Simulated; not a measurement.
# Mn2Sn2O6, PBE with spin-orbit coupling: a self-consistent calculation at fixed positions

Program: an electronic-structure code (development build), plane waves with its own PAW datasets. The cell matches entry 1004021 of the Crystallography Open Database, at 1.012 times its volume per atom.

## Input

Lengths are in Å, energies in eV and positions fractional. Keys for the starting density, mixing and convergence are left out.

```yaml
crystal:
  lattice:
    - [0.0, -3.041573, 4.437456]
    - [2.511138, -1.716198, -4.437456]
    - [3.251623, 1.716198, 4.437456]
  atoms:
    - { symbol: Mn, position: [0.6383, 0.3617, 0.0851] }
    - { symbol: Mn, position: [0.3617, 0.6383, 0.9149] }
    - { symbol: Sn, position: [0.8488, 0.1512, 0.4536] }
    - { symbol: Sn, position: [0.1512, 0.8488, 0.5464] }
    - { symbol: O, position: [0.04, 0.557, 0.744] }
    - { symbol: O, position: [0.443, 0.227, 0.744] }
    - { symbol: O, position: [0.773, 0.96, 0.744] }
    - { symbol: O, position: [0.96, 0.443, 0.256] }
    - { symbol: O, position: [0.557, 0.773, 0.256] }
    - { symbol: O, position: [0.227, 0.04, 0.256] }
kpoints:
  mp_grid: { grid: [4, 4, 4], shift: [0.0, 0.0, 0.5] }
magnetization:
  noncollinear: true
  spin_orbit: true
scf:
  occupations: { method: gaussian, width: 0.0395 }
hamiltonian:
  pseudopotentials: { kind: paw_fr }
  xc: pbe
basis:
  ecutwfc: 420
```

## Result

- Free energy: -23249.8258 eV per cell, -2324.9826 eV per atom (its zero depends on the PAW datasets)
- Energy extrapolated to zero smearing: -23249.8137 eV per cell
- Valence electrons: 94
- k-points at the start of the run: 64 (the crystal's symmetry wasn't imposed)
- Spin: spinor wavefunctions, with every site's spin moment under 0.01 μB

Electrons near each atom are the smooth valence density's integral over a sphere (radii in Å: Mn 1.40, Sn 1.40, O 0.95). The spheres may overlap, only waves up to 11 Å⁻¹ are summed, and the values aren't ionic charges.

| Atom | Electrons |
|---|---|
| Mn 1 | 14.19 |
| Mn 2 | 14.19 |
| Sn 3 | 12.68 |
| Sn 4 | 12.68 |
| O 5 | 5.68 |
| O 6 | 5.68 |
| O 7 | 5.68 |
| O 8 | 5.68 |
| O 9 | 5.68 |
| O 10 | 5.68 |

Long-wave Fourier components of the smooth valence density, as its integral over the cell times exp(-iG·r), in electrons:

| h k l | d, Å | Re | Im |
|---|---|---|---|
| 0 0 1 | 4.854 | -0.10 | 0.00 |
| 1 0 0 | 4.438 | -2.04 | 0.00 |
| 0 1 0 | 4.438 | -2.04 | 0.00 |
| 1 -1 1 | 4.438 | -2.04 | 0.00 |
| 0 1 -1 | 3.924 | -14.2 | 0.00 |
| 1 0 1 | 3.924 | -14.2 | 0.00 |
| 1 -1 0 | 3.924 | -14.2 | 0.00 |
| 1 0 -1 | 2.869 | -27.9 | 0.00 |
| 0 1 1 | 2.869 | -27.9 | 0.00 |
| 1 -1 2 | 2.869 | -27.9 | 0.00 |
| 1 1 0 | 2.690 | 22.4 | 0.00 |
| 2 -1 1 | 2.690 | 22.4 | 0.00 |
| 1 -2 1 | 2.690 | 22.4 | 0.00 |
| 0 1 -2 | 2.470 | 5.95 | 0.00 |

A later search on this cell and these settings reached a state 542 meV per atom lower, so the state above isn't the ground state.
